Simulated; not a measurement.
# SO2Nd2, PBE: a self-consistent calculation at fixed positions

Program: an electronic-structure code (development build), plane waves with its own PAW datasets. The cell is a known structure type with other elements put in, at an estimated volume. It was generated, and needn't be a real material.

## Input

Lengths are in Å, energies in eV and positions fractional. Keys for the starting density, mixing and convergence are left out.

```yaml
crystal:
  lattice:
    - [3.786201, 0.0, 0.0]
    - [-1.8931, 3.27895, 0.0]
    - [0.0, 0.0, 6.700393]
  symmetry: { detect: false, time_reversal: true }
  atoms:
    - { symbol: S, position: [0.0, 0.0, 0.0] }
    - { symbol: O, position: [0.3333, 0.6667, 0.62] }
    - { symbol: O, position: [0.6667, 0.3333, 0.38] }
    - { symbol: Nd, position: [0.3333, 0.6667, 0.29], spin: 3.0 }
    - { symbol: Nd, position: [0.6667, 0.3333, 0.71], spin: 3.0 }
kpoints:
  mp_grid: { grid: [6, 6, 3], shift: [0.0, 0.0, 0.5] }
magnetization:
  spin_polarized: true
  magnetic_field: -5.27
scf:
  occupations: { method: cold, width: 0.1191 }
  lower_state_search: standard
hamiltonian:
  pseudopotentials: { kind: paw }
  xc: pbe
basis:
  ecutwfc: 420
```

## Result

- Free energy: -16708.4972 eV per cell, -3341.6994 eV per atom (its zero depends on the PAW datasets)
- Energy extrapolated to zero smearing: -16708.4972 eV per cell
- Valence electrons: 46
- k-points at the start of the run: 56
- Spin: collinear
- Total spin moment of the cell: about -6.0 μB

Electrons near each atom are the smooth valence density's integral over a sphere (radii in Å: S 1.32, O 0.95, Nd 1.40). The spheres may overlap, only waves up to 11 Å⁻¹ are summed, and the values aren't ionic charges. The spin moments are the program's own, from other spheres that don't overlap.

| Atom | Electrons | Spin moment, μB |
|---|---|---|
| S 1 | 5.43 | 0.05 |
| O 2 | 5.77 | 0.06 |
| O 3 | 5.78 | 0.03 |
| Nd 4 | 11.76 | -2.81 |
| Nd 5 | 11.76 | -2.81 |

Long-wave Fourier components of the smooth valence density, as its integral over the cell times exp(-iG·r), in electrons:

| h k l | d, Å | Re | Im |
|---|---|---|---|
| 0 0 1 | 6.700 | -8.91 | 0.00 |
| 0 0 2 | 3.350 | -9.28 | 0.03 |
| 0 1 0 | 3.279 | -9.05 | -0.01 |
| 1 0 0 | 3.279 | -9.05 | 0.01 |
| 1 -1 0 | 3.279 | -9.06 | -0.01 |
| 0 1 1 | 2.945 | 13.0 | 0.00 |
| 0 1 -1 | 2.945 | 2.06 | 0.00 |
| 1 0 1 | 2.945 | 2.06 | 0.00 |
| 1 0 -1 | 2.945 | 13.0 | 0.00 |
| 1 -1 1 | 2.945 | 13.0 | 0.00 |
| 1 -1 -1 | 2.945 | 2.07 | 0.00 |
| 0 1 2 | 2.343 | 7.80 | -0.01 |
| 0 1 -2 | 2.343 | 2.55 | 0.01 |
| 1 0 2 | 2.343 | 2.55 | -0.01 |

This state isn't known to be the ground state. An open f shell has many self-consistent states, and a run often ends in a higher one.
